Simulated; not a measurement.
# LaBi2Pt4I, a composed functional: a self-consistent calculation at fixed positions

Program: an electronic-structure code (development build), plane waves with its own PAW datasets. The cell is a slab in vacuum. It was generated, and needn't be a real material.

## Input

Lengths are in Å, energies in eV and positions fractional. Keys for the starting density, mixing and convergence are left out.

```yaml
crystal:
  lattice:
    - [9.754408, 0.0, 0.0]
    - [-0.004241, -10.52657, 0.0]
    - [0.0, 0.0, 11.100321]
  atoms:
    - { symbol: La, position: [0.70021, 0.001553, 0.13737] }
    - { symbol: Bi, position: [0.415012, 0.74973, 0.038511] }
    - { symbol: Bi, position: [0.410525, 0.279738, 0.044375] }
    - { symbol: Pt, position: [0.201676, 0.850099, 0.122529] }
    - { symbol: Pt, position: [0.897013, 0.846699, 0.043526] }
    - { symbol: Pt, position: [0.193138, 0.1431, 0.141796] }
    - { symbol: Pt, position: [0.894786, 0.147913, 0.033707] }
    - { symbol: I, position: [0.710156, 0.503195, 0.131184] }
kpoints:
  mp_grid: { grid: [2, 2, 1], shift: [0.0, 0.0, 0.0] }
magnetization:
  spin_polarized: false
scf:
  occupations: { method: gaussian, width: 0.0131 }
  lower_state_search: "off"
hamiltonian:
  pseudopotentials: { kind: paw }
  xc: { exchange: r2scan, correlation: pbesol }
basis:
  ecutwfc: 500
```

## Result

- Free energy: -88853.6585 eV per cell, -11106.7073 eV per atom (its zero depends on the PAW datasets)
- Energy extrapolated to zero smearing: -88853.6585 eV per cell
- Valence electrons: 130
- k-points at the start of the run: 4
- Spin: not polarised

Electrons near each atom are the smooth valence density's integral over a sphere (radii in Å: La 1.40, Bi 1.40, Pt 1.40, I 1.40). The spheres may overlap, only waves up to 11 Å⁻¹ are summed, and the values aren't ionic charges.

| Atom | Electrons |
|---|---|
| La 1 | 8.23 |
| Bi 2 | 12.75 |
| Bi 3 | 12.63 |
| Pt 4 | 16.72 |
| Pt 5 | 16.72 |
| Pt 6 | 16.60 |
| Pt 7 | 16.72 |
| I 8 | 15.00 |

Long-wave Fourier components of the smooth valence density, as its integral over the cell times exp(-iG·r), in electrons:

| h k l | d, Å | Re | Im |
|---|---|---|---|
| 0 0 1 | 11.100 | 102 | -60.7 |
| 0 1 0 | 10.527 | 31.7 | 1.26 |
| 1 0 0 | 9.754 | 7.86 | -1.38 |
| 0 1 1 | 7.638 | 25.2 | -11.8 |
| 0 1 -1 | 7.638 | 25.5 | 16.0 |
| 1 0 1 | 7.327 | 1.96 | -2.60 |
| 1 0 -1 | 7.327 | 11.1 | 4.60 |
| 1 -1 0 | 7.156 | 24.8 | -12.1 |
| 1 1 0 | 7.153 | 25.1 | -13.3 |
| 1 -1 1 | 6.015 | 4.49 | -15.4 |
| 1 -1 -1 | 6.015 | 35.2 | 6.45 |
| 1 1 1 | 6.013 | 7.46 | -13.0 |
| 1 1 -1 | 6.013 | 37.4 | 3.05 |
| 0 0 2 | 5.550 | 43.3 | -79.1 |

This state isn't known to be the ground state.
